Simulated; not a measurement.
# Cd2S4Se8, PBE: a self-consistent calculation at fixed positions

Program: an electronic-structure code (development build), plane waves with its own PAW datasets. The cell is a known structure type with other elements put in, then strained and with its atoms displaced. It was generated, and needn't be a real material.

## Input

Lengths are in Å, energies in eV and positions fractional. Keys for the starting density, mixing and convergence are left out.

```yaml
crystal:
  lattice:
    - [-0.053185, 5.683286, 5.71771]
    - [5.680165, 0.058804, 5.605721]
    - [5.72657, 5.617702, 0.0124]
  atoms:
    - { symbol: Cd, position: [0.001158, 0.990507, 0.007689] }
    - { symbol: Cd, position: [0.254489, 0.296492, 0.237687] }
    - { symbol: S, position: [0.627025, 0.642743, 0.619313] }
    - { symbol: S, position: [0.108199, 0.662038, 0.627395] }
    - { symbol: S, position: [0.643057, 0.598928, 0.123849] }
    - { symbol: S, position: [0.626732, 0.112328, 0.621486] }
    - { symbol: Se, position: [0.365468, 0.364028, 0.397667] }
    - { symbol: Se, position: [0.364925, 0.861652, 0.890048] }
    - { symbol: Se, position: [0.382329, 0.396614, 0.833636] }
    - { symbol: Se, position: [0.858007, 0.378989, 0.871283] }
    - { symbol: Se, position: [0.888761, 0.399815, 0.331409] }
    - { symbol: Se, position: [0.842576, 0.865507, 0.892083] }
    - { symbol: Se, position: [0.37272, 0.83588, 0.42327] }
    - { symbol: Se, position: [0.886134, 0.873817, 0.36706] }
kpoints:
  mp_grid: { grid: [3, 3, 3], shift: [0.5, 0.0, 0.5] }
magnetization:
  spin_polarized: false
scf:
  occupations: { method: fermi_dirac }
  lower_state_search: "off"
hamiltonian:
  pseudopotentials: { kind: paw }
  xc: pbe
basis:
  ecutwfc: 420
```

## Result

- Free energy: -63862.6874 eV per cell, -4561.6205 eV per atom (its zero depends on the PAW datasets)
- Energy extrapolated to zero smearing: -63862.5077 eV per cell
- Valence electrons: 192
- k-points at the start of the run: 14
- Spin: not polarised

Electrons near each atom are the smooth valence density's integral over a sphere (radii in Å: Cd 1.40, S 1.32, Se 1.40). The spheres may overlap, only waves up to 11 Å⁻¹ are summed, and the values aren't ionic charges.

| Atom | Electrons |
|---|---|
| Cd 1 | 19.06 |
| Cd 2 | 19.00 |
| S 3 | 4.92 |
| S 4 | 4.94 |
| S 5 | 4.91 |
| S 6 | 4.86 |
| Se 7 | 14.96 |
| Se 8 | 14.82 |
| Se 9 | 14.71 |
| Se 10 | 14.80 |
| Se 11 | 14.83 |
| Se 12 | 14.76 |
| Se 13 | 14.75 |
| Se 14 | 14.87 |

Long-wave Fourier components of the smooth valence density, as its integral over the cell times exp(-iG·r), in electrons:

| h k l | d, Å | Re | Im |
|---|---|---|---|
| 1 0 0 | 6.634 | 10.5 | -10.0 |
| 1 1 1 | 6.553 | 15.0 | 9.20 |
| 0 0 1 | 6.531 | 10.8 | -9.46 |
| 0 1 0 | 6.461 | 0.14 | -2.11 |
| 0 1 1 | 5.729 | -0.42 | 4.11 |
| 1 1 0 | 5.654 | 2.22 | 6.61 |
| 1 0 1 | 5.620 | 7.11 | -2.23 |
| 1 0 -1 | 4.060 | 31.5 | 17.9 |
| 2 1 1 | 4.030 | 31.3 | -7.83 |
| 1 -1 0 | 4.014 | 30.9 | 4.00 |
| 1 1 2 | 4.010 | 30.5 | -6.18 |
| 1 2 1 | 3.990 | 29.2 | -15.0 |
| 0 1 -1 | 3.943 | 30.9 | -4.86 |
| 1 -1 -1 | 3.469 | 13.8 | 16.5 |

This state isn't known to be the ground state.
